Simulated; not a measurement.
# Li4Fe2Si2O8, a composed functional: a self-consistent calculation at fixed positions

Program: an electronic-structure code (development build), plane waves with its own PAW datasets. The cell is a slab in vacuum. It was generated, and needn't be a real material.

## Input

Lengths are in Å, energies in eV and positions fractional. Keys for the starting density, mixing and convergence are left out.

```yaml
crystal:
  lattice:
    - [5.258223, 0.0, 0.0]
    - [0.114376, 7.795883, 0.0]
    - [0.0, 0.0, 20.52179418]
  atoms:
    - { symbol: Li, position: [0.316556, 0.042507, 0.50767295] }
    - { symbol: Li, position: [0.674535, 0.233307, 0.41431798] }
    - { symbol: Li, position: [0.331887, 0.73205, 0.4141938] }
    - { symbol: Li, position: [0.655855, 0.540192, 0.50846968] }
    - { symbol: Fe, position: [0.805515, 0.199117, 0.55647085] }
    - { symbol: Fe, position: [0.150601, 0.694219, 0.55769242] }
    - { symbol: Si, position: [0.823115, 0.890073, 0.46128794] }
    - { symbol: Si, position: [0.161001, 0.391083, 0.45822708] }
    - { symbol: O, position: [0.675562, 0.984704, 0.52443393] }
    - { symbol: O, position: [0.315478, 0.213397, 0.44108601] }
    - { symbol: O, position: [0.684635, 0.713455, 0.44032583] }
    - { symbol: O, position: [0.292405, 0.484469, 0.52237277] }
    - { symbol: O, position: [0.118059, 0.854954, 0.47727488] }
    - { symbol: O, position: [0.868187, 0.356649, 0.47605457] }
    - { symbol: O, position: [0.153416, 0.141534, 0.5858062] }
    - { symbol: O, position: [0.803461, 0.642934, 0.58551499] }
kpoints:
  mp_grid: { grid: [4, 3, 1], shift: [0.5, 0.5, 0.0] }
magnetization:
  spin_polarized: false
scf:
  occupations: { method: fermi_dirac }
  lower_state_search: "off"
hamiltonian:
  pseudopotentials: { kind: paw }
  xc: { exchange: { rpbe: 0.46, slater: 0.54 }, correlation: pbe }
efield:
  axis: 3
  dipole_correction: true
basis:
  ecutwfc: 420
```

## Result

- Free energy: -15362.7092 eV per cell, -960.1693 eV per atom (its zero depends on the PAW datasets)
- Energy extrapolated to zero smearing: -15362.3730 eV per cell
- Valence electrons: 100
- k-points at the start of the run: 6
- Spin: not polarised

Electrons near each atom are the smooth valence density's integral over a sphere (radii in Å: Li 1.40, Fe 1.40, Si 1.40, O 0.95). The spheres may overlap, only waves up to 11 Å⁻¹ are summed, and the values aren't ionic charges.

| Atom | Electrons |
|---|---|
| Li 1 | 3.81 |
| Li 2 | 3.06 |
| Li 3 | 3.01 |
| Li 4 | 3.75 |
| Fe 5 | 15.45 |
| Fe 6 | 15.47 |
| Si 7 | 6.06 |
| Si 8 | 6.07 |
| O 9 | 5.69 |
| O 10 | 5.73 |
| O 11 | 5.74 |
| O 12 | 5.71 |
| O 13 | 5.79 |
| O 14 | 5.79 |
| O 15 | 5.37 |
| O 16 | 5.38 |

Long-wave Fourier components of the smooth valence density, as its integral over the cell times exp(-iG·r), in electrons:

| h k l | d, Å | Re | Im |
|---|---|---|---|
| 0 0 1 | 20.522 | -93.1 | 8.38 |
| 0 0 2 | 10.261 | 74.4 | -14.9 |
| 0 1 0 | 7.796 | -0.49 | -0.12 |
| 0 1 1 | 7.288 | 0.34 | 0.15 |
| 0 1 -1 | 7.288 | 0.54 | 0.14 |
| 0 0 3 | 6.841 | -48.6 | 18.3 |
| 0 1 2 | 6.207 | -0.14 | -0.22 |
| 0 1 -2 | 6.207 | -0.48 | -0.21 |
| 1 0 0 | 5.258 | 15.3 | 2.39 |
| 0 1 3 | 5.142 | -0.04 | 0.30 |
| 0 1 -3 | 5.142 | 0.31 | 0.30 |
| 0 0 4 | 5.130 | 21.7 | -18.2 |
| 1 0 1 | 5.093 | -14.9 | 5.20 |
| 1 0 -1 | 5.093 | -13.3 | -9.55 |

This state isn't known to be the ground state.
